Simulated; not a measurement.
# BaSm2CoO5, PBE +U: a self-consistent calculation at fixed positions

Program: an electronic-structure code (development build), plane waves with its own PAW datasets. The cell is strained, with displaced atoms. It was generated, and needn't be a real material.

## Input

Lengths are in Å, energies in eV and positions fractional. Keys for the starting density, mixing and convergence are left out.

```yaml
crystal:
  lattice:
    - [0.03964, 6.056064, -0.005392]
    - [3.846897, 0.025437, -0.091849]
    - [2.085152, 3.046096, -5.953784]
  atoms:
    - { symbol: Ba, position: [0.999715, 0.99599, 0.996475] }
    - { symbol: Sm, position: [0.713063, 0.206146, 0.579861], spin: 5.0 }
    - { symbol: Sm, position: [0.291771, 0.801492, 0.406567], spin: -5.0 }
    - { symbol: Co, position: [0.518142, 0.48563, 0.98759], spin: 3.0 }
    - { symbol: O, position: [0.499733, 0.023425, 0.001322] }
    - { symbol: O, position: [0.112705, 0.353786, 0.292623] }
    - { symbol: O, position: [0.595279, 0.373584, 0.286028] }
    - { symbol: O, position: [0.894173, 0.663734, 0.704789] }
    - { symbol: O, position: [0.391397, 0.631008, 0.708982] }
kpoints:
  mp_grid: { grid: [4, 5, 3], shift: [0.5, 0.5, 0.5] }
magnetization:
  spin_polarized: true
scf:
  occupations: { method: fermi_dirac, width: 0.1034 }
hamiltonian:
  pseudopotentials: { kind: paw }
  xc: pbe
  hubbard:
    projectors: all-electron-ortho-atomic
    sites:
      - { species: Co, l: d, u_eff: 4.56 }
      - { species: Sm, l: f, u_eff: 5.65 }
basis:
  ecutwfc: 420
```

## Result

- Free energy: -30408.3050 eV per cell, -3378.7006 eV per atom (its zero depends on the PAW datasets)
- Energy extrapolated to zero smearing: -30408.3025 eV per cell
- Valence electrons: 89
- k-points at the start of the run: 30
- Spin: collinear
- Total spin moment of the cell: about 3.0 μB

Electrons near each atom are the smooth valence density's integral over a sphere (radii in Å: Ba 1.40, Sm 1.40, Co 1.39, O 0.95). The spheres may overlap, only waves up to 11 Å⁻¹ are summed, and the values aren't ionic charges. The spin moments are the program's own, from other spheres that don't overlap.

| Atom | Electrons | Spin moment, μB |
|---|---|---|
| Ba 1 | 7.35 | 0.00 |
| Sm 2 | 13.62 | 4.88 |
| Sm 3 | 13.66 | -4.87 |
| Co 4 | 16.84 | 2.34 |
| O 5 | 5.79 | 0.08 |
| O 6 | 5.64 | 0.04 |
| O 7 | 5.63 | 0.04 |
| O 8 | 5.65 | 0.04 |
| O 9 | 5.61 | 0.03 |

Long-wave Fourier components of the smooth valence density, as its integral over the cell times exp(-iG·r), in electrons:

| h k l | d, Å | Re | Im |
|---|---|---|---|
| 0 0 1 | 5.900 | 0.05 | 0.29 |
| 1 0 1 | 5.391 | -21.9 | 1.18 |
| 1 0 0 | 5.385 | -20.4 | 1.22 |
| 0 1 1 | 3.707 | -10.7 | -2.45 |
| 0 1 0 | 3.604 | -10.6 | -1.57 |
| 1 0 2 | 3.301 | 1.28 | 1.01 |
| 1 0 -1 | 3.297 | -0.05 | 1.39 |
| 1 1 1 | 3.264 | -7.41 | 1.56 |
| 1 -1 0 | 3.226 | -4.72 | -3.48 |
| 2 0 1 | 3.028 | 19.4 | -2.18 |
| 0 0 2 | 2.950 | 12.1 | 2.28 |
| 1 1 2 | 2.908 | 25.5 | 2.23 |
| 1 -1 -1 | 2.879 | 24.7 | -4.64 |
| 0 1 2 | 2.817 | 0.59 | -4.34 |

This state isn't known to be the ground state. An open f shell has many self-consistent states, and a run often ends in a higher one.
